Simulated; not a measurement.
# ScGaNi2, r2SCAN: a self-consistent calculation at fixed positions

Program: an electronic-structure code (development build), plane waves with its own PAW datasets. The cell matches entry 1523490 of the Crystallography Open Database, at 1.014 times its volume per atom.

## Input

Lengths are in Å, energies in eV and positions fractional. Keys for the starting density, mixing and convergence are left out.

```yaml
crystal:
  lattice:
    - [0.0, 3.026545, 3.026545]
    - [3.026545, 0.0, 3.026545]
    - [3.026545, 3.026545, 0.0]
  atoms:
    - { symbol: Sc, position: [0.5, 0.5, 0.5] }
    - { symbol: Ga, position: [0.0, 0.0, 0.0] }
    - { symbol: Ni, position: [0.25, 0.25, 0.25] }
    - { symbol: Ni, position: [0.75, 0.75, 0.75] }
kpoints:
  mp_grid: { grid: [5, 5, 5], shift: [0.0, 0.0, 0.0] }
magnetization:
  spin_polarized: false
scf:
  occupations: { method: gaussian, width: 0.142 }
  lower_state_search: "off"
hamiltonian:
  pseudopotentials: { kind: paw }
  xc: r2scan
basis:
  ecutwfc: 500
```

## Result

- Free energy: -17623.6668 eV per cell, -4405.9167 eV per atom (its zero depends on the PAW datasets)
- Energy extrapolated to zero smearing: -17623.6459 eV per cell
- Valence electrons: 60
- k-points at the start of the run: 10
- Spin: not polarised

Electrons near each atom are the smooth valence density's integral over a sphere (radii in Å: Sc 1.40, Ga 1.40, Ni 1.38). The spheres may overlap, only waves up to 11 Å⁻¹ are summed, and the values aren't ionic charges.

| Atom | Electrons |
|---|---|
| Sc 1 | 9.85 |
| Ga 2 | 12.32 |
| Ni 3 | 17.75 |
| Ni 4 | 17.75 |

Long-wave Fourier components of the smooth valence density, as its integral over the cell times exp(-iG·r), in electrons:

| h k l | d, Å | Re | Im |
|---|---|---|---|
| 0 0 1 | 3.495 | 2.71 | 0.00 |
| 0 1 0 | 3.495 | 2.71 | 0.00 |
| 1 0 0 | 3.495 | 2.71 | 0.00 |
| 1 1 1 | 3.495 | 2.71 | 0.00 |
| 0 1 1 | 3.026 | -11.9 | 0.00 |
| 1 0 1 | 3.026 | -11.9 | 0.00 |
| 1 1 0 | 3.026 | -11.9 | 0.00 |
| 0 1 -1 | 2.140 | 33.8 | 0.00 |
| 1 0 -1 | 2.140 | 33.8 | 0.00 |
| 1 1 2 | 2.140 | 33.8 | 0.00 |
| 1 -1 0 | 2.140 | 33.8 | 0.00 |
| 1 2 1 | 2.140 | 33.8 | 0.00 |
| 2 1 1 | 2.140 | 33.8 | 0.00 |
| 0 1 2 | 1.825 | 2.88 | 0.00 |

This state isn't known to be the ground state.
